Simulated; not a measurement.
# Ba2NdReO6, r2SCAN: a self-consistent calculation at fixed positions

Program: an electronic-structure code (development build), plane waves with its own PAW datasets. The cell is a known structure type with other elements put in, at an estimated volume. It was generated, and needn't be a real material.

## Input

Lengths are in Å, energies in eV and positions fractional. Keys for the starting density, mixing and convergence are left out.

```yaml
crystal:
  lattice:
    - [0.0, 4.27722684, 4.27722684]
    - [4.27722684, 0.0, 4.27722684]
    - [4.27722684, 4.27722684, 0.0]
  atoms:
    - { symbol: Ba, position: [0.25, 0.25, 0.25] }
    - { symbol: Ba, position: [0.75, 0.75, 0.75] }
    - { symbol: Nd, position: [0.5, 0.5, 0.5] }
    - { symbol: Re, position: [0.0, 0.0, 0.0] }
    - { symbol: O, position: [0.75, 0.25, 0.25] }
    - { symbol: O, position: [0.25, 0.75, 0.25] }
    - { symbol: O, position: [0.25, 0.75, 0.75] }
    - { symbol: O, position: [0.75, 0.25, 0.75] }
    - { symbol: O, position: [0.25, 0.25, 0.75] }
    - { symbol: O, position: [0.75, 0.75, 0.25] }
kpoints:
  mp_grid: { grid: [4, 4, 4], shift: [0.0, 0.0, 0.0] }
magnetization:
  spin_polarized: false
scf:
  occupations: { method: fermi_dirac }
  lower_state_search: standard
hamiltonian:
  pseudopotentials: { kind: paw }
  xc: r2scan
basis:
  ecutwfc: 500
```

## Result

- Free energy: -33574.7130 eV per cell, -3357.4713 eV per atom (its zero depends on the PAW datasets)
- Energy extrapolated to zero smearing: -33574.5420 eV per cell
- Valence electrons: 85
- k-points at the start of the run: 8
- Spin: not polarised

Electrons near each atom are the smooth valence density's integral over a sphere (radii in Å: Ba 1.40, Nd 1.40, Re 1.40, O 0.95). The spheres may overlap, only waves up to 11 Å⁻¹ are summed, and the values aren't ionic charges.

| Atom | Electrons |
|---|---|
| Ba 1 | 7.32 |
| Ba 2 | 7.32 |
| Nd 3 | 12.10 |
| Re 4 | 13.44 |
| O 5 | 5.68 |
| O 6 | 5.68 |
| O 7 | 5.68 |
| O 8 | 5.68 |
| O 9 | 5.68 |
| O 10 | 5.68 |

Long-wave Fourier components of the smooth valence density, as the integral over the cell of the density times exp(-iG·r), in electrons:

| h k l | d, Å | Re | Im |
|---|---|---|---|
| 0 0 1 | 4.939 | 1.40 | 0.00 |
| 0 1 0 | 4.939 | 1.40 | 0.00 |
| 1 0 0 | 4.939 | 1.40 | 0.00 |
| 1 1 1 | 4.939 | 1.40 | 0.00 |
| 0 1 1 | 4.277 | 19.4 | 0.00 |
| 1 0 1 | 4.277 | 19.4 | 0.00 |
| 1 1 0 | 4.277 | 19.4 | 0.00 |
| 0 1 -1 | 3.025 | 12.5 | 0.00 |
| 1 0 -1 | 3.025 | 12.5 | 0.00 |
| 1 1 2 | 3.025 | 12.5 | 0.00 |
| 1 2 1 | 3.025 | 12.5 | 0.00 |
| 1 -1 0 | 3.025 | 12.5 | 0.00 |
| 2 1 1 | 3.025 | 12.5 | 0.00 |
| 0 1 2 | 2.579 | 1.57 | 0.00 |

This state isn't known to be the ground state. Spin polarisation was switched off, and a magnetic state may lie much lower.
